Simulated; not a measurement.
# SrRe5, PBE: a self-consistent calculation at fixed positions

Program: an electronic-structure code (development build), plane waves with its own PAW datasets. The cell is a known structure type with other elements put in, then strained and with its atoms displaced. It was generated, and needn't be a real material.

## Input

Lengths are in Å, energies in eV and positions fractional. Keys for the starting density, mixing and convergence are left out.

```yaml
crystal:
  lattice:
    - [2.563851, 4.443217, 0.004901]
    - [-2.562815, 4.442619, -0.005309]
    - [0.008375, -0.000194, 4.204233]
  atoms:
    - { symbol: Sr, position: [0.989835, 0.992558, 0.972317] }
    - { symbol: Re, position: [0.360262, 0.295079, 0.988882] }
    - { symbol: Re, position: [0.695471, 0.620776, 0.930766] }
    - { symbol: Re, position: [0.53103, 0.473695, 0.495809] }
    - { symbol: Re, position: [0.476877, 0.99953, 0.488563] }
    - { symbol: Re, position: [8.8e-05, 0.53891, 0.482563] }
kpoints:
  mp_grid: { grid: [4, 4, 4], shift: [0.5, 0.5, 0.0] }
magnetization:
  spin_polarized: false
scf:
  occupations: { method: fermi_dirac, width: 0.0406 }
  lower_state_search: "off"
hamiltonian:
  pseudopotentials: { kind: paw }
  xc: pbe
basis:
  ecutwfc: 420
```

## Result

- Free energy: -57878.7101 eV per cell, -9646.4517 eV per atom (its zero depends on the PAW datasets)
- Energy extrapolated to zero smearing: -57878.7001 eV per cell
- Valence electrons: 85
- k-points at the start of the run: 32
- Spin: not polarised

Electrons near each atom are the smooth valence density's integral over a sphere (radii in Å: Sr 1.40, Re 1.40). The spheres may overlap, only waves up to 11 Å⁻¹ are summed, and the values aren't ionic charges.

| Atom | Electrons |
|---|---|
| Sr 1 | 8.50 |
| Re 2 | 14.18 |
| Re 3 | 14.39 |
| Re 4 | 14.43 |
| Re 5 | 14.35 |
| Re 6 | 14.35 |

Long-wave Fourier components of the smooth valence density, as its integral over the cell times exp(-iG·r), in electrons:

| h k l | d, Å | Re | Im |
|---|---|---|---|
| 1 1 0 | 4.443 | -14.8 | 0.52 |
| 1 0 0 | 4.441 | -15.0 | 2.92 |
| 0 1 0 | 4.440 | -15.2 | -1.83 |
| 0 0 1 | 4.204 | -5.43 | 4.26 |
| 1 0 1 | 3.058 | 1.98 | -0.28 |
| 0 1 -1 | 3.058 | 6.63 | -1.81 |
| 1 1 -1 | 3.054 | 2.11 | -0.36 |
| 1 1 1 | 3.054 | 7.72 | 0.28 |
| 1 0 -1 | 3.048 | 7.98 | 1.46 |
| 0 1 1 | 3.047 | 3.09 | -4.71 |
| 2 1 0 | 2.565 | 10.6 | 4.53 |
| 1 2 0 | 2.564 | 9.01 | 0.29 |
| 1 -1 0 | 2.563 | 9.06 | -10.7 |
| 2 2 0 | 2.221 | 12.7 | -1.73 |

This state isn't known to be the ground state.
